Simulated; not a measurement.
# Rh4Sr2, PBE0: a self-consistent calculation at fixed positions

Program: an electronic-structure code (development build), plane waves with its own PAW datasets. The cell is strained, with displaced atoms. It was generated, and needn't be a real material.

## Input

Lengths are in Å, energies in eV and positions fractional. Keys for the starting density, mixing and convergence are left out.

```yaml
crystal:
  lattice:
    - [-0.011478, 3.785568, 3.754134]
    - [3.711622, 0.03967, 3.702987]
    - [3.773475, 3.796273, -0.022183]
  atoms:
    - { symbol: Rh, position: [0.624173, 0.635217, 0.627286] }
    - { symbol: Rh, position: [0.099773, 0.647136, 0.613359] }
    - { symbol: Rh, position: [0.617721, 0.639307, 0.126143] }
    - { symbol: Rh, position: [0.639315, 0.139795, 0.629767] }
    - { symbol: Sr, position: [0.021479, 0.978006, 0.010894] }
    - { symbol: Sr, position: [0.23529, 0.222973, 0.280733] }
kpoints:
  mp_grid: { grid: [3, 3, 3], shift: [0, 0, 0] }
magnetization:
  spin_polarized: false
scf:
  occupations: { method: gaussian, width: 0.0349 }
hamiltonian:
  pseudopotentials: { kind: paw }
  xc: pbe0
basis:
  ecutwfc: 420
```

## Result

The hybrid ran on the mesh above. Its free energy and density were then corrected to a 4×4×4 mesh, by adding the change that a PBE run showed between the two meshes.

- Free energy: -32710.6942 eV per cell, -5451.7824 eV per atom (its zero depends on the PAW datasets)
- Valence electrons: 88
- k-points at the start of the run: 14
- Spin: not polarised

Electrons near each atom are the smooth valence density's integral over a sphere (radii in Å: Rh 1.40, Sr 1.40). The spheres may overlap, only waves up to 11 Å⁻¹ are summed, and the values aren't ionic charges.

| Atom | Electrons |
|---|---|
| Rh 1 | 16.46 |
| Rh 2 | 16.49 |
| Rh 3 | 16.44 |
| Rh 4 | 16.48 |
| Sr 5 | 8.27 |
| Sr 6 | 8.28 |

Long-wave Fourier components of the smooth valence density, as its integral over the cell times exp(-iG·r), in electrons:

| h k l | d, Å | Re | Im |
|---|---|---|---|
| 0 0 1 | 4.370 | -14.2 | 11.8 |
| 1 0 0 | 4.354 | -10.2 | 13.6 |
| 1 1 1 | 4.335 | -13.7 | -11.8 |
| 0 1 0 | 4.275 | -9.41 | 15.3 |
| 1 0 1 | 3.771 | -5.11 | -0.82 |
| 0 1 1 | 3.748 | 0.93 | 0.46 |
| 1 1 0 | 3.739 | 0.96 | -1.67 |
| 1 1 2 | 2.676 | 7.40 | -0.32 |
| 1 0 -1 | 2.673 | 7.56 | -0.91 |
| 2 1 1 | 2.666 | 7.51 | -4.81 |
| 0 1 -1 | 2.645 | 7.15 | 1.09 |
| 1 -1 0 | 2.640 | 7.80 | -2.25 |
| 1 2 1 | 2.621 | 7.82 | 3.57 |
| 2 1 2 | 2.280 | 17.4 | -12.1 |

This state isn't known to be the ground state.
